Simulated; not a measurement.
# HPbSCa, r2SCAN: a self-consistent calculation at fixed positions

Program: an electronic-structure code (development build), plane waves with its own PAW datasets. The cell is a known structure type with other elements put in, at an estimated volume. It was generated, and needn't be a real material.

## Input

Lengths are in Å, energies in eV and positions fractional. Keys for the starting density, mixing and convergence are left out.

```yaml
crystal:
  lattice:
    - [2.305028, 3.99242, 0.0]
    - [-2.305028, 3.99242, 0.0]
    - [0.0, 0.0, 5.222634]
  atoms:
    - { symbol: H, position: [0.6667, 0.6666, 0.964] }
    - { symbol: Pb, position: [0.3333, 0.3334, 0.4465] }
    - { symbol: S, position: [0.6667, 0.6666, 0.6164] }
    - { symbol: Ca, position: [0.0, 0.0, 0.0] }
kpoints:
  mp_grid: { grid: [5, 5, 4], shift: [0.0, 0.0, 0.0] }
magnetization:
  spin_polarized: false
scf:
  occupations: { method: fermi_dirac, width: 0.0499 }
  lower_state_search: "off"
hamiltonian:
  pseudopotentials: { kind: paw }
  xc: r2scan
basis:
  ecutwfc: 500
```

## Result

- Free energy: -14664.6140 eV per cell, -3666.1535 eV per atom (its zero depends on the PAW datasets)
- Energy extrapolated to zero smearing: -14664.6099 eV per cell
- Valence electrons: 31
- k-points at the start of the run: 33
- Spin: not polarised

Electrons near each atom are the smooth valence density's integral over a sphere (radii in Å: H 0.66, Pb 1.40, S 1.32, Ca 1.40). The spheres may overlap, only waves up to 11 Å⁻¹ are summed, and the values aren't ionic charges.

| Atom | Electrons |
|---|---|
| H 1 | 0.57 |
| Pb 2 | 12.00 |
| S 3 | 5.24 |
| Ca 4 | 8.26 |

Long-wave Fourier components of the smooth valence density, as its integral over the cell times exp(-iG·r), in electrons:

| h k l | d, Å | Re | Im |
|---|---|---|---|
| 0 0 1 | 5.223 | -5.21 | -0.42 |
| 0 1 0 | 3.992 | -0.44 | -4.28 |
| 1 1 0 | 3.992 | -0.43 | 4.28 |
| 1 0 0 | 3.992 | -0.43 | -4.28 |
| 0 1 1 | 3.172 | 6.24 | 5.51 |
| 0 1 -1 | 3.172 | 14.2 | 4.89 |
| 1 1 1 | 3.172 | 14.2 | -4.89 |
| 1 1 -1 | 3.172 | 6.23 | -5.51 |
| 1 0 1 | 3.172 | 6.23 | 5.51 |
| 1 0 -1 | 3.172 | 14.2 | 4.89 |
| 0 0 2 | 2.611 | 10.6 | 2.07 |
| 1 2 0 | 2.305 | 11.6 | 0.00 |
| 1 -1 0 | 2.305 | 11.6 | 0.00 |
| 2 1 0 | 2.305 | 11.6 | 0.00 |

This state isn't known to be the ground state.
